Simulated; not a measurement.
# Rb2CoNaF6, PBE +U: a self-consistent calculation at fixed positions

Program: an electronic-structure code (development build), plane waves with its own PAW datasets. The cell is a known structure type with other elements put in, at an estimated volume. It was generated, and needn't be a real material.

## Input

Lengths are in Å, energies in eV and positions fractional. Keys for the starting density, mixing and convergence are left out.

```yaml
crystal:
  lattice:
    - [0.0, 4.273989, 4.273989]
    - [4.273989, 0.0, 4.273989]
    - [4.273989, 4.273989, 0.0]
  atoms:
    - { symbol: Rb, position: [0.25, 0.25, 0.25] }
    - { symbol: Rb, position: [0.75, 0.75, 0.75] }
    - { symbol: Co, position: [0.0, 0.0, 0.0] }
    - { symbol: Na, position: [0.5, 0.5, 0.5] }
    - { symbol: F, position: [0.765, 0.235, 0.235] }
    - { symbol: F, position: [0.235, 0.765, 0.235] }
    - { symbol: F, position: [0.235, 0.765, 0.765] }
    - { symbol: F, position: [0.765, 0.235, 0.765] }
    - { symbol: F, position: [0.235, 0.235, 0.765] }
    - { symbol: F, position: [0.765, 0.765, 0.235] }
kpoints:
  mp_grid: { grid: [4, 4, 4], shift: [0.0, 0.0, 0.0] }
magnetization:
  spin_polarized: true
scf:
  occupations: { method: fermi_dirac, width: 0.0102 }
hamiltonian:
  pseudopotentials: { kind: paw }
  xc: pbe
  hubbard:
    projectors: all-electron-ortho-atomic
    sites: [{ species: Co, l: d, u_eff: 2.71 }]
    double_counting: amf
basis:
  ecutwfc: 420
```

## Result

- Free energy: -18006.6780 eV per cell, -1800.6678 eV per atom (its zero depends on the PAW datasets)
- Energy extrapolated to zero smearing: -18006.6780 eV per cell
- Valence electrons: 86
- k-points at the start of the run: 36 (the crystal's symmetry wasn't imposed)
- Spin: collinear, with every site's spin moment under 0.01 μB

Electrons near each atom are the smooth valence density's integral over a sphere (radii in Å: Rb 1.40, Co 1.39, Na 1.40, F 0.96). The spheres may overlap, only waves up to 11 Å⁻¹ are summed, and the values aren't ionic charges.

| Atom | Electrons |
|---|---|
| Rb 1 | 7.47 |
| Rb 2 | 7.47 |
| Co 3 | 16.51 |
| Na 4 | 8.44 |
| F 5 | 6.67 |
| F 6 | 6.67 |
| F 7 | 6.67 |
| F 8 | 6.67 |
| F 9 | 6.67 |
| F 10 | 6.67 |

Eigenvalues of the Hubbard occupation matrices (spin up; spin down):

- Co 3 3d: 0.25 0.25 1.00 1.00 1.00; 0.25 0.25 1.00 1.00 1.00

Long-wave Fourier components of the smooth valence density, as its integral over the cell times exp(-iG·r), in electrons:

| h k l | d, Å | Re | Im |
|---|---|---|---|
| 0 0 1 | 4.935 | 10.5 | 0.00 |
| 0 1 0 | 4.935 | 10.5 | 0.00 |
| 1 0 0 | 4.935 | 10.5 | 0.00 |
| 1 1 1 | 4.935 | 10.5 | 0.00 |
| 0 1 1 | 4.274 | 22.5 | 0.00 |
| 1 0 1 | 4.274 | 22.5 | 0.00 |
| 1 1 0 | 4.274 | 22.5 | 0.00 |
| 0 1 -1 | 3.022 | 16.7 | 0.00 |
| 1 0 -1 | 3.022 | 16.7 | 0.00 |
| 1 1 2 | 3.022 | 16.7 | 0.00 |
| 1 2 1 | 3.022 | 16.7 | 0.00 |
| 1 -1 0 | 3.022 | 16.7 | 0.00 |
| 2 1 1 | 3.022 | 16.7 | 0.00 |
| 0 1 2 | 2.577 | 4.16 | 0.00 |

This state isn't known to be the ground state.
